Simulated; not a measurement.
# Fe2W4S8, PBE: a self-consistent calculation at fixed positions

Program: an electronic-structure code (development build), plane waves with its own PAW datasets. The cell is a known structure type with other elements put in, then strained and with its atoms displaced. It was generated, and needn't be a real material.

## Input

Lengths are in Å, energies in eV and positions fractional. Keys for the starting density, mixing and convergence are left out.

```yaml
crystal:
  lattice:
    - [-0.002047, 5.076749, 5.075456]
    - [5.076516, -0.001431, 5.07484]
    - [5.075416, 5.075033, -0.000331]
  atoms:
    - { symbol: Fe, position: [0.111231, 0.143579, 0.139004] }
    - { symbol: Fe, position: [0.871352, 0.863847, 0.865793] }
    - { symbol: W, position: [0.480456, 0.520232, 0.499113] }
    - { symbol: W, position: [0.97329, 0.531565, 0.491523] }
    - { symbol: W, position: [0.51152, 0.489536, 0.989634] }
    - { symbol: W, position: [0.505402, 0.016501, 0.502879] }
    - { symbol: S, position: [0.26871, 0.256291, 0.267771] }
    - { symbol: S, position: [0.252631, 0.748714, 0.756462] }
    - { symbol: S, position: [0.253606, 0.268047, 0.717809] }
    - { symbol: S, position: [0.739812, 0.266475, 0.747167] }
    - { symbol: S, position: [0.715191, 0.256488, 0.246525] }
    - { symbol: S, position: [0.740314, 0.74983, 0.73857] }
    - { symbol: S, position: [0.238257, 0.737549, 0.267783] }
    - { symbol: S, position: [0.730917, 0.748892, 0.273693] }
kpoints:
  mp_grid: { grid: [3, 3, 3], shift: [0.0, 0.0, 0.0] }
magnetization:
  spin_polarized: false
scf:
  occupations: { method: fermi_dirac }
  lower_state_search: "off"
hamiltonian:
  pseudopotentials: { kind: paw }
  xc: pbe
basis:
  ecutwfc: 420
```

## Result

- Free energy: -57717.7471 eV per cell, -4122.6962 eV per atom (its zero depends on the PAW datasets)
- Energy extrapolated to zero smearing: -57717.4708 eV per cell
- Valence electrons: 136
- k-points at the start of the run: 14
- Spin: not polarised

Electrons near each atom are the smooth valence density's integral over a sphere (radii in Å: Fe 1.40, W 1.40, S 1.32). The spheres may overlap, only waves up to 11 Å⁻¹ are summed, and the values aren't ionic charges.

| Atom | Electrons |
|---|---|
| Fe 1 | 15.49 |
| Fe 2 | 15.77 |
| W 3 | 12.38 |
| W 4 | 12.48 |
| W 5 | 12.48 |
| W 6 | 12.58 |
| S 7 | 5.58 |
| S 8 | 5.51 |
| S 9 | 5.54 |
| S 10 | 5.52 |
| S 11 | 5.68 |
| S 12 | 5.73 |
| S 13 | 5.54 |
| S 14 | 5.60 |

Long-wave Fourier components of the smooth valence density, as its integral over the cell times exp(-iG·r), in electrons:

| h k l | d, Å | Re | Im |
|---|---|---|---|
| 1 0 0 | 5.863 | -4.65 | 2.77 |
| 0 1 0 | 5.862 | -6.19 | 1.41 |
| 0 0 1 | 5.861 | -7.05 | 0.02 |
| 1 1 1 | 5.860 | 3.73 | -1.26 |
| 0 1 1 | 5.077 | -4.68 | -3.01 |
| 1 0 1 | 5.077 | -1.03 | 0.20 |
| 1 1 0 | 5.075 | -1.60 | 3.40 |
| 1 -1 0 | 3.591 | 25.0 | -1.63 |
| 1 0 -1 | 3.590 | 25.0 | 2.64 |
| 2 1 1 | 3.589 | -25.4 | 2.29 |
| 0 1 -1 | 3.589 | 24.8 | -2.52 |
| 1 2 1 | 3.589 | -24.6 | -3.58 |
| 1 1 2 | 3.589 | -24.6 | 1.51 |
| 1 -1 -1 | 3.062 | 26.7 | 0.78 |

This state isn't known to be the ground state.
